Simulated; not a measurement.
# Li2Si2H8, r2SCAN: a self-consistent calculation at fixed positions

Program: an electronic-structure code (development build), plane waves with its own PAW datasets. The cell is a known structure type with other elements put in, at an estimated volume. It was generated, and needn't be a real material.

## Input

Lengths are in Å, energies in eV and positions fractional. Keys for the starting density, mixing and convergence are left out.

```yaml
crystal:
  lattice:
    - [2.296313, 3.977326, 0.0]
    - [-2.296313, 3.977326, 0.0]
    - [0.0, 0.0, 7.476032]
  atoms:
    - { symbol: Li, position: [0.3333, 0.3334, 0.0] }
    - { symbol: Li, position: [0.6666, 0.6667, 0.5] }
    - { symbol: Si, position: [0.3333, 0.3334, 0.573] }
    - { symbol: Si, position: [0.6666, 0.6667, 0.073] }
    - { symbol: H, position: [0.3333, 0.3334, 0.415] }
    - { symbol: H, position: [0.6666, 0.6667, 0.915] }
    - { symbol: H, position: [0.203, 0.202, 0.626] }
    - { symbol: H, position: [0.798, 0.405, 0.126] }
    - { symbol: H, position: [0.595, 0.203, 0.626] }
    - { symbol: H, position: [0.797, 0.798, 0.126] }
    - { symbol: H, position: [0.202, 0.595, 0.626] }
    - { symbol: H, position: [0.405, 0.797, 0.126] }
kpoints:
  mp_grid: { grid: [5, 5, 3], shift: [0.0, 0.0, 0.5] }
magnetization:
  spin_polarized: false
scf:
  occupations: { method: methfessel_paxton, width: 0.0199 }
  lower_state_search: "off"
hamiltonian:
  pseudopotentials: { kind: paw }
  xc: r2scan
basis:
  ecutwfc: 500
```

## Result

- Free energy: -1794.7544 eV per cell, -149.5629 eV per atom (its zero depends on the PAW datasets)
- Energy extrapolated to zero smearing: -1794.7544 eV per cell
- Valence electrons: 22
- k-points at the start of the run: 38
- Spin: not polarised

Electrons near each atom are the smooth valence density's integral over a sphere (radii in Å: Li 1.40, Si 1.40, H 0.66). The spheres may overlap, only waves up to 11 Å⁻¹ are summed, and the values aren't ionic charges.

| Atom | Electrons |
|---|---|
| Li 1 | 2.45 |
| Li 2 | 2.45 |
| Si 3 | 5.72 |
| Si 4 | 5.72 |
| H 5 | 0.94 |
| H 6 | 0.94 |
| H 7 | 0.99 |
| H 8 | 0.99 |
| H 9 | 0.99 |
| H 10 | 0.99 |
| H 11 | 0.99 |
| H 12 | 0.99 |

Long-wave Fourier components of the smooth valence density, as its integral over the cell times exp(-iG·r), in electrons:

| h k l | d, Å | Re | Im |
|---|---|---|---|
| 0 1 0 | 3.977 | -5.23 | 0.00 |
| 1 0 0 | 3.977 | -5.23 | 0.00 |
| 1 1 0 | 3.977 | -5.22 | 0.00 |
| 0 0 2 | 3.738 | 6.83 | -6.18 |
| 0 1 1 | 3.511 | 2.15 | 1.92 |
| 0 1 -1 | 3.511 | -2.15 | 1.92 |
| 1 0 1 | 3.511 | 2.15 | 1.92 |
| 1 0 -1 | 3.511 | -2.15 | 1.92 |
| 1 1 1 | 3.511 | -2.15 | -1.92 |
| 1 1 -1 | 3.511 | 2.15 | -1.92 |
| 0 1 2 | 2.724 | -2.58 | 0.33 |
| 0 1 -2 | 2.724 | -2.58 | -0.33 |
| 1 0 2 | 2.724 | -2.58 | 0.33 |
| 1 0 -2 | 2.724 | -2.58 | -0.33 |

This state isn't known to be the ground state.
